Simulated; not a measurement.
# Ni6Sn8, PBE: a self-consistent calculation at fixed positions

Program: an electronic-structure code (development build), plane waves with its own PAW datasets. The cell is a crystal's, with a point defect. It was generated, and needn't be a real material.

## Input

Lengths are in Å, energies in eV and positions fractional. Keys for the starting density, mixing and convergence are left out.

```yaml
crystal:
  lattice:
    - [-0.029537, 8.183619, 0.047807]
    - [6.154641, -2.06813, -0.022749]
    - [1.251639, -0.034146, -5.038696]
  atoms:
    - { symbol: Ni, position: [0.113079, 0.438838, 0.651894] }
    - { symbol: Sn, position: [0.609644, 0.446549, 0.64765] }
    - { symbol: Ni, position: [0.397752, 0.564002, 0.350243] }
    - { symbol: Ni, position: [0.885142, 0.557643, 0.344841] }
    - { symbol: Sn, position: [0.092072, 0.359768, 0.19659] }
    - { symbol: Sn, position: [0.589726, 0.348673, 0.203105] }
    - { symbol: Sn, position: [0.416612, 0.650368, 0.797954] }
    - { symbol: Ni, position: [0.906656, 0.62351, 0.803839] }
    - { symbol: Ni, position: [0.006096, 0.000241, 0.998466] }
    - { symbol: Ni, position: [0.494688, 0.993843, 0.99082] }
    - { symbol: Sn, position: [0.206994, 0.857888, 0.329542] }
    - { symbol: Sn, position: [0.713242, 0.851285, 0.322322] }
    - { symbol: Sn, position: [0.288859, 0.147717, 0.673667] }
    - { symbol: Sn, position: [0.784162, 0.144979, 0.680235] }
kpoints:
  mp_grid: { grid: [3, 3, 4], shift: [0.0, 0.0, 0.5] }
magnetization:
  spin_polarized: false
scf:
  occupations: { method: fermi_dirac }
  lower_state_search: "off"
hamiltonian:
  pseudopotentials: { kind: paw }
  xc: pbe
basis:
  ecutwfc: 420
```

## Result

- Free energy: -83229.1159 eV per cell, -5944.9369 eV per atom (its zero depends on the PAW datasets)
- Energy extrapolated to zero smearing: -83228.9865 eV per cell
- Valence electrons: 220
- k-points at the start of the run: 18
- Spin: not polarised

Electrons near each atom are the smooth valence density's integral over a sphere (radii in Å: Ni 1.38, Sn 1.40). The spheres may overlap, only waves up to 11 Å⁻¹ are summed, and the values aren't ionic charges.

| Atom | Electrons |
|---|---|
| Ni 1 | 17.78 |
| Sn 2 | 12.94 |
| Ni 3 | 17.97 |
| Ni 4 | 17.83 |
| Sn 5 | 12.36 |
| Sn 6 | 12.54 |
| Sn 7 | 12.51 |
| Ni 8 | 17.42 |
| Ni 9 | 17.56 |
| Ni 10 | 17.71 |
| Sn 11 | 12.32 |
| Sn 12 | 12.41 |
| Sn 13 | 12.44 |
| Sn 14 | 12.37 |

Long-wave Fourier components of the smooth valence density, as its integral over the cell times exp(-iG·r), in electrons:

| h k l | d, Å | Re | Im |
|---|---|---|---|
| 1 0 0 | 7.730 | 5.80 | -0.11 |
| 0 1 0 | 5.963 | -28.6 | 5.27 |
| 1 -1 0 | 5.714 | -3.19 | -1.40 |
| 0 0 1 | 5.036 | -6.88 | 1.62 |
| 0 1 1 | 4.412 | 53.8 | 0.89 |
| 1 0 1 | 4.357 | 1.56 | 8.42 |
| 1 -1 -1 | 4.175 | -0.08 | 0.87 |
| 1 1 0 | 4.114 | -10.8 | -2.14 |
| 1 0 -1 | 4.095 | -0.23 | -3.95 |
| 2 -1 0 | 3.875 | 23.6 | -12.5 |
| 2 0 0 | 3.865 | 24.5 | 8.63 |
| 1 1 1 | 3.561 | -1.71 | -12.0 |
| 1 -1 1 | 3.477 | -1.17 | -9.27 |
| 0 1 -1 | 3.456 | 27.9 | -0.69 |

This state isn't known to be the ground state.
